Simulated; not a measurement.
# RuSr2H6, r2SCAN: a self-consistent calculation at fixed positions

Program: an electronic-structure code (development build), plane waves with its own PAW datasets. The cell matches entry 1541263 of the Crystallography Open Database, at 0.990 times its volume per atom.

## Input

Lengths are in Å, energies in eV and positions fractional. Keys for the starting density, mixing and convergence are left out.

```yaml
crystal:
  lattice:
    - [0.0, 3.787138, 3.787138]
    - [3.787138, 0.0, 3.787138]
    - [3.787138, 3.787138, 0.0]
  atoms:
    - { symbol: Ru, position: [0.0, 0.0, 0.0] }
    - { symbol: Sr, position: [0.25, 0.25, 0.25] }
    - { symbol: Sr, position: [0.75, 0.75, 0.75] }
    - { symbol: H, position: [0.777, 0.223, 0.223] }
    - { symbol: H, position: [0.223, 0.777, 0.223] }
    - { symbol: H, position: [0.223, 0.777, 0.777] }
    - { symbol: H, position: [0.777, 0.223, 0.777] }
    - { symbol: H, position: [0.223, 0.223, 0.777] }
    - { symbol: H, position: [0.777, 0.777, 0.223] }
kpoints:
  mp_grid: { grid: [4, 4, 4], shift: [0.0, 0.0, 0.0] }
magnetization:
  spin_polarized: false
scf:
  occupations: { method: fermi_dirac }
  lower_state_search: "off"
hamiltonian:
  pseudopotentials: { kind: paw }
  xc: r2scan
basis:
  ecutwfc: 500
```

## Result

- Free energy: -13102.9008 eV per cell, -1455.8779 eV per atom (its zero depends on the PAW datasets)
- Energy extrapolated to zero smearing: -13102.9008 eV per cell
- Valence electrons: 42
- k-points at the start of the run: 8
- Spin: not polarised

Electrons near each atom are the smooth valence density's integral over a sphere (radii in Å: Ru 1.40, Sr 1.40, H 0.66). The spheres may overlap, only waves up to 11 Å⁻¹ are summed, and the values aren't ionic charges.

| Atom | Electrons |
|---|---|
| Ru 1 | 15.78 |
| Sr 2 | 8.03 |
| Sr 3 | 8.03 |
| H 4 | 0.71 |
| H 5 | 0.71 |
| H 6 | 0.71 |
| H 7 | 0.71 |
| H 8 | 0.71 |
| H 9 | 0.71 |

Long-wave Fourier components of the smooth valence density, as its integral over the cell times exp(-iG·r), in electrons:

| h k l | d, Å | Re | Im |
|---|---|---|---|
| 0 0 1 | 4.373 | 13.5 | 0.00 |
| 0 1 0 | 4.373 | 13.5 | 0.00 |
| 1 0 0 | 4.373 | 13.5 | 0.00 |
| 1 1 1 | 4.373 | 13.5 | 0.00 |
| 0 1 1 | 3.787 | 1.64 | 0.00 |
| 1 0 1 | 3.787 | 1.64 | 0.00 |
| 1 1 0 | 3.787 | 1.64 | 0.00 |
| 0 1 -1 | 2.678 | 15.4 | 0.00 |
| 1 0 -1 | 2.678 | 15.4 | 0.00 |
| 1 1 2 | 2.678 | 15.4 | 0.00 |
| 1 2 1 | 2.678 | 15.4 | 0.00 |
| 1 -1 0 | 2.678 | 15.4 | 0.00 |
| 2 1 1 | 2.678 | 15.4 | 0.00 |
| 0 1 2 | 2.284 | 6.72 | 0.00 |

This state isn't known to be the ground state.
